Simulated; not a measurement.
# BaB2O6Mg, r2SCAN: a self-consistent calculation at fixed positions

Program: an electronic-structure code (development build), plane waves with its own PAW datasets. The cell is a known structure type with other elements put in, at an estimated volume. It was generated, and needn't be a real material.

## Input

Lengths are in Å, energies in eV and positions fractional. Keys for the starting density, mixing and convergence are left out.

```yaml
crystal:
  lattice:
    - [2.447576, 4.239325, 0.0]
    - [-2.447576, 4.239325, 0.0]
    - [-2.447576, 1.413105, 5.175602]
  atoms:
    - { symbol: Ba, position: [0.5, 0.0, 0.5] }
    - { symbol: B, position: [0.27, 0.46, 0.81] }
    - { symbol: B, position: [0.73, 0.54, 0.19] }
    - { symbol: O, position: [0.524, 0.243, 0.735] }
    - { symbol: O, position: [0.233, 0.789, 0.735] }
    - { symbol: O, position: [0.978, 0.498, 0.735] }
    - { symbol: O, position: [0.476, 0.757, 0.265] }
    - { symbol: O, position: [0.767, 0.211, 0.265] }
    - { symbol: O, position: [0.022, 0.502, 0.265] }
    - { symbol: Mg, position: [0.0, 0.0, 0.0] }
kpoints:
  mp_grid: { grid: [5, 5, 4], shift: [0.0, 0.0, 0.5] }
magnetization:
  spin_polarized: false
scf:
  occupations: { method: fermi_dirac }
  lower_state_search: "off"
hamiltonian:
  pseudopotentials: { kind: paw }
  xc: r2scan
basis:
  ecutwfc: 500
```

## Result

- Free energy: -11616.9230 eV per cell, -1161.6923 eV per atom (its zero depends on the PAW datasets)
- Energy extrapolated to zero smearing: -11616.8277 eV per cell
- Valence electrons: 62
- k-points at the start of the run: 50
- Spin: not polarised

Electrons near each atom are the smooth valence density's integral over a sphere (radii in Å: Ba 1.40, B 1.15, O 0.95, Mg 1.40). The spheres may overlap, only waves up to 11 Å⁻¹ are summed, and the values aren't ionic charges.

| Atom | Electrons |
|---|---|
| Ba 1 | 7.92 |
| B 2 | 5.13 |
| B 3 | 5.13 |
| O 4 | 5.85 |
| O 5 | 5.85 |
| O 6 | 5.85 |
| O 7 | 5.85 |
| O 8 | 5.85 |
| O 9 | 5.85 |
| Mg 10 | 9.04 |

Long-wave Fourier components of the smooth valence density, as the integral over the cell of the density times exp(-iG·r), in electrons:

| h k l | d, Å | Re | Im |
|---|---|---|---|
| 0 0 1 | 5.176 | 0.06 | 0.00 |
| 1 0 0 | 4.090 | 3.22 | 0.00 |
| 0 1 1 | 4.090 | 3.22 | 0.00 |
| 1 1 0 | 4.090 | 3.22 | 0.00 |
| 0 1 0 | 3.721 | 2.40 | 0.00 |
| 1 0 -1 | 3.721 | 2.40 | 0.00 |
| 1 1 1 | 3.721 | 2.40 | 0.00 |
| 0 1 2 | 2.863 | 18.1 | 0.00 |
| 1 0 1 | 2.863 | 18.1 | 0.00 |
| 1 1 -1 | 2.863 | 18.1 | 0.00 |
| 0 0 2 | 2.588 | -16.1 | 0.00 |
| 0 1 -1 | 2.505 | 3.48 | 0.00 |
| 1 0 -2 | 2.505 | 3.48 | 0.00 |
| 1 1 2 | 2.505 | 3.48 | 0.00 |

This state isn't known to be the ground state.
